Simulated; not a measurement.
# SC2H5, a composed functional: a self-consistent calculation at fixed positions

Program: an electronic-structure code (development build), plane waves with its own PAW datasets. The system is an isolated atom, molecule or cluster in a periodic box.

## Input

Lengths are in Å, energies in eV and positions fractional. Keys for the starting density, mixing and convergence are left out.

```yaml
crystal:
  lattice:
    - [12.026343, 0.0, 0.0]
    - [0.0, 9.941956, 0.0]
    - [0.0, 0.0, 11.751166]
  atoms:
    - { symbol: S, position: [0.480625895, 0.408533623, 0.513663725] }
    - { symbol: C, position: [0.420155582, 0.566573507, 0.568361145], spin: 1.0 }
    - { symbol: C, position: [0.578329724, 0.48875107, 0.415648502] }
    - { symbol: H, position: [0.403337136, 0.555661707, 0.657794945] }
    - { symbol: H, position: [0.344800051, 0.591466377, 0.523585293] }
    - { symbol: H, position: [0.552077923, 0.587008094, 0.393336093] }
    - { symbol: H, position: [0.580936795, 0.427253987, 0.342205055] }
    - { symbol: H, position: [0.655199949, 0.49060846, 0.454486702] }
kpoints:
  mp_grid: { grid: [1, 1, 1], shift: [0.0, 0.0, 0.0] }
magnetization:
  spin_polarized: true
scf:
  occupations: { method: fermi_dirac }
hamiltonian:
  pseudopotentials: { kind: paw }
  xc: { exchange: slater, correlation: pbe }
basis:
  ecutwfc: 420
```

## Result

- Free energy: -1400.4247 eV per cell, -175.0531 eV per atom (its zero depends on the PAW datasets)
- Energy extrapolated to zero smearing: -1400.4228 eV per cell
- Valence electrons: 19
- k-points at the start of the run: 1
- Spin: collinear
- Total spin moment of the cell: about 1.0 μB

Electrons near each atom are the smooth valence density's integral over a sphere (radii in Å: S 1.32, C 1.06, H 0.66). The spheres may overlap, only waves up to 11 Å⁻¹ are summed, and the values aren't ionic charges. The spin moments are the program's own, from other spheres that don't overlap.

| Atom | Electrons | Spin moment, μB |
|---|---|---|
| S 1 | 5.56 | 0.06 |
| C 2 | 4.08 | 0.14 |
| C 3 | 4.61 | 0.01 |
| H 4 | 0.87 | 0.00 |
| H 5 | 0.86 | 0.01 |
| H 6 | 0.88 | 0.00 |
| H 7 | 0.89 | 0.00 |
| H 8 | 0.93 | 0.00 |

Long-wave Fourier components of the smooth valence density, as its integral over the cell times exp(-iG·r), in electrons:

| h k l | d, Å | Re | Im |
|---|---|---|---|
| 1 0 0 | 12.026 | -16.1 | -0.51 |
| 0 0 1 | 11.751 | -16.2 | -0.52 |
| 0 1 0 | 9.942 | -16.2 | -0.93 |
| 1 0 1 | 8.405 | 16.8 | 1.05 |
| 1 0 -1 | 8.405 | 10.8 | 0.18 |
| 1 1 0 | 7.663 | 14.9 | 1.31 |
| 1 -1 0 | 7.663 | 12.6 | -1.04 |
| 0 1 1 | 7.590 | 12.9 | 1.65 |
| 0 1 -1 | 7.590 | 14.7 | 0.32 |
| 1 1 1 | 6.419 | -14.6 | -1.66 |
| 1 1 -1 | 6.419 | -10.6 | -1.24 |
| 1 -1 1 | 6.419 | -14.1 | 0.04 |
| 1 -1 -1 | 6.419 | -7.44 | 1.86 |
| 2 0 0 | 6.013 | 9.43 | 0.74 |

This state isn't known to be the ground state.
